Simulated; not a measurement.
# YbBiAu, PBE: a self-consistent calculation at fixed positions

Program: an electronic-structure code (development build), plane waves with its own PAW datasets. The cell matches entry 1510603 of the Crystallography Open Database, at 1.002 times its volume per atom.

## Input

Lengths are in Å, energies in eV and positions fractional. Keys for the starting density, mixing and convergence are left out.

```yaml
crystal:
  lattice:
    - [0.0, 3.42569, 3.42569]
    - [3.42569, 0.0, 3.42569]
    - [3.42569, 3.42569, 0.0]
  atoms:
    - { symbol: Yb, position: [0.25, 0.25, 0.25] }
    - { symbol: Bi, position: [0.5, 0.5, 0.5] }
    - { symbol: Au, position: [0.0, 0.0, 0.0] }
kpoints:
  mp_grid: { grid: [5, 5, 5], shift: [0.0, 0.0, 0.0] }
magnetization:
  spin_polarized: false
scf:
  occupations: { method: fermi_dirac }
  lower_state_search: "off"
hamiltonian:
  pseudopotentials: { kind: paw }
  xc: pbe
basis:
  ecutwfc: 420
```

## Result

- Free energy: -39341.7096 eV per cell, -13113.9032 eV per atom (its zero depends on the PAW datasets)
- Energy extrapolated to zero smearing: -39341.6399 eV per cell
- Valence electrons: 58
- k-points at the start of the run: 10
- Spin: not polarised

Electrons near each atom are the smooth valence density's integral over a sphere (radii in Å: Yb 1.40, Bi 1.40, Au 1.40). The spheres may overlap, only waves up to 11 Å⁻¹ are summed, and the values aren't ionic charges.

| Atom | Electrons |
|---|---|
| Yb 1 | 22.18 |
| Bi 2 | 12.97 |
| Au 3 | 17.79 |

Long-wave Fourier components of the smooth valence density, as the integral over the cell of the density times exp(-iG·r), in electrons:

| h k l | d, Å | Re | Im |
|---|---|---|---|
| 0 0 1 | 3.956 | 4.12 | -18.8 |
| 0 1 0 | 3.956 | 4.12 | -18.8 |
| 1 0 0 | 3.956 | 4.12 | -18.8 |
| 1 1 1 | 3.956 | 4.12 | 18.8 |
| 0 1 1 | 3.426 | 4.37 | 0.00 |
| 1 0 1 | 3.426 | 4.37 | 0.00 |
| 1 1 0 | 3.426 | 4.37 | 0.00 |
| 0 1 -1 | 2.422 | 29.5 | 0.00 |
| 1 0 -1 | 2.422 | 29.5 | 0.00 |
| 1 1 2 | 2.422 | 29.5 | 0.00 |
| 1 -1 0 | 2.422 | 29.5 | 0.00 |
| 1 2 1 | 2.422 | 29.5 | 0.00 |
| 2 1 1 | 2.422 | 29.5 | 0.00 |
| 0 1 2 | 2.066 | 2.83 | 12.3 |

This state isn't known to be the ground state.
